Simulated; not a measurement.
# O5Li5Al, PBE: a self-consistent calculation at fixed positions

Program: an electronic-structure code (development build), plane waves with its own PAW datasets. The cell is disordered. It was generated, and needn't be a real material.

## Input

Lengths are in Å, energies in eV and positions fractional. Keys for the starting density, mixing and convergence are left out.

```yaml
crystal:
  lattice:
    - [4.960042, -0.891901, 0.511137]
    - [-0.69111, 4.738669, 0.902625]
    - [0.502606, -1.235752, 4.395048]
  atoms:
    - { symbol: O, position: [0.253693, 0.530175, 0.85711] }
    - { symbol: O, position: [0.190011, 0.219958, 0.65645] }
    - { symbol: Li, position: [0.842952, 0.218785, 0.995929] }
    - { symbol: Al, position: [0.08693, 0.482816, 0.366943] }
    - { symbol: Li, position: [0.483353, 0.896699, 0.363477] }
    - { symbol: O, position: [0.524017, 0.391976, 0.530606] }
    - { symbol: Li, position: [0.703337, 0.707472, 0.81028] }
    - { symbol: Li, position: [0.985065, 0.967715, 0.35322] }
    - { symbol: O, position: [0.732443, 0.211949, 0.5946] }
    - { symbol: O, position: [0.757624, 0.567456, 0.245504] }
    - { symbol: Li, position: [0.36789, 0.022385, 0.900304] }
kpoints:
  mp_grid: { grid: [4, 4, 4], shift: [0.5, 0.0, 0.0] }
magnetization:
  spin_polarized: false
scf:
  occupations: { method: fermi_dirac }
  lower_state_search: "off"
hamiltonian:
  pseudopotentials: { kind: paw }
  xc: pbe
basis:
  ecutwfc: 420
```

## Result

- Free energy: -4388.4006 eV per cell, -398.9455 eV per atom (its zero depends on the PAW datasets)
- Energy extrapolated to zero smearing: -4388.3483 eV per cell
- Valence electrons: 48
- k-points at the start of the run: 32
- Spin: not polarised

Electrons near each atom are the smooth valence density's integral over a sphere (radii in Å: O 0.95, Li 1.40, Al 1.40). The spheres may overlap, only waves up to 11 Å⁻¹ are summed, and the values aren't ionic charges.

| Atom | Electrons |
|---|---|
| O 1 | 5.52 |
| O 2 | 5.63 |
| Li 3 | 3.42 |
| Al 4 | 2.37 |
| Li 5 | 3.03 |
| O 6 | 5.58 |
| Li 7 | 2.94 |
| Li 8 | 3.45 |
| O 9 | 5.66 |
| O 10 | 5.62 |
| Li 11 | 3.06 |

Long-wave Fourier components of the smooth valence density, as its integral over the cell times exp(-iG·r), in electrons:

| h k l | d, Å | Re | Im |
|---|---|---|---|
| 1 0 0 | 4.712 | -3.24 | 2.66 |
| 0 1 0 | 4.660 | -7.07 | -8.94 |
| 0 0 1 | 4.444 | -7.59 | 5.98 |
| 1 -1 0 | 3.895 | 3.05 | -0.43 |
| 1 0 1 | 3.691 | 11.6 | -5.61 |
| 1 -1 1 | 3.306 | -10.1 | 5.02 |
| 0 1 -1 | 3.263 | -8.84 | 7.34 |
| 0 1 1 | 3.171 | 6.50 | 6.94 |
| 1 1 0 | 2.933 | 2.07 | -1.86 |
| 1 0 -1 | 2.912 | -4.21 | -1.68 |
| 1 -1 -1 | 2.657 | 2.74 | 3.55 |
| 1 1 1 | 2.604 | -8.88 | -0.81 |
| 2 -1 0 | 2.385 | 7.43 | 0.10 |
| 1 -2 0 | 2.364 | -4.34 | -0.06 |

This state isn't known to be the ground state.
